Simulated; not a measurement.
# Sr4Cl8, PBEsol: a self-consistent calculation at fixed positions

Program: an electronic-structure code (development build), plane waves with its own PAW datasets. The cell is disordered. It was generated, and needn't be a real material.

## Input

Lengths are in Å, energies in eV and positions fractional. Keys for the starting density, mixing and convergence are left out.

```yaml
crystal:
  lattice:
    - [7.942816, -0.43312, 0.120014]
    - [-0.2365, 6.857714, -0.807998]
    - [0.014554, -0.174369, 6.983463]
  atoms:
    - { symbol: Sr, position: [0.080397, 0.053725, 0.233255] }
    - { symbol: Sr, position: [0.229743, 0.579556, 0.900121] }
    - { symbol: Sr, position: [0.680081, 0.03027, 0.571505] }
    - { symbol: Sr, position: [0.486248, 0.487296, 0.411782] }
    - { symbol: Cl, position: [0.807708, 0.80364, 0.920616] }
    - { symbol: Cl, position: [0.254764, 0.939512, 0.62222] }
    - { symbol: Cl, position: [0.62244, 0.461976, 0.856809] }
    - { symbol: Cl, position: [0.413426, 0.189005, 0.98513] }
    - { symbol: Cl, position: [0.520702, 0.88921, 0.135854] }
    - { symbol: Cl, position: [0.742589, 0.18309, 0.035988] }
    - { symbol: Cl, position: [0.013442, 0.592354, 0.307826] }
    - { symbol: Cl, position: [0.891205, 0.468368, 0.628306] }
kpoints:
  mp_grid: { grid: [3, 3, 3], shift: [0.5, 0.5, 0.0] }
magnetization:
  spin_polarized: false
scf:
  occupations: { method: methfessel_paxton, width: 0.0646 }
  lower_state_search: "off"
hamiltonian:
  pseudopotentials: { kind: paw }
  xc: pbesol
basis:
  ecutwfc: 420
```

## Result

- Free energy: -22468.8546 eV per cell, -1872.4045 eV per atom (its zero depends on the PAW datasets)
- Energy extrapolated to zero smearing: -22468.8551 eV per cell
- Valence electrons: 96
- k-points at the start of the run: 14
- Spin: not polarised

Electrons near each atom are the smooth valence density's integral over a sphere (radii in Å: Sr 1.40, Cl 1.28). The spheres may overlap, only waves up to 11 Å⁻¹ are summed, and the values aren't ionic charges.

| Atom | Electrons |
|---|---|
| Sr 1 | 7.88 |
| Sr 2 | 7.88 |
| Sr 3 | 7.88 |
| Sr 4 | 7.87 |
| Cl 5 | 6.16 |
| Cl 6 | 6.13 |
| Cl 7 | 6.16 |
| Cl 8 | 6.19 |
| Cl 9 | 6.15 |
| Cl 10 | 6.19 |
| Cl 11 | 6.13 |
| Cl 12 | 6.17 |

Long-wave Fourier components of the smooth valence density, as its integral over the cell times exp(-iG·r), in electrons:

| h k l | d, Å | Re | Im |
|---|---|---|---|
| 1 0 0 | 7.923 | -6.71 | 5.96 |
| 0 0 1 | 6.915 | 8.25 | 1.34 |
| 0 1 0 | 6.813 | 0.51 | 0.54 |
| 1 -1 0 | 5.407 | -6.30 | -4.64 |
| 0 1 -1 | 5.235 | 3.70 | 4.85 |
| 1 0 1 | 5.225 | -9.39 | -3.18 |
| 1 0 -1 | 5.195 | 0.74 | 4.51 |
| 1 1 0 | 4.954 | 2.70 | 6.54 |
| 0 1 1 | 4.544 | 1.41 | -7.67 |
| 1 -1 1 | 4.521 | 5.96 | -3.52 |
| 1 1 -1 | 4.230 | 0.34 | 8.35 |
| 1 -1 -1 | 4.039 | -1.26 | 6.79 |
| 2 0 0 | 3.962 | -0.85 | -4.67 |
| 1 1 1 | 3.851 | -4.59 | 6.55 |

This state isn't known to be the ground state.
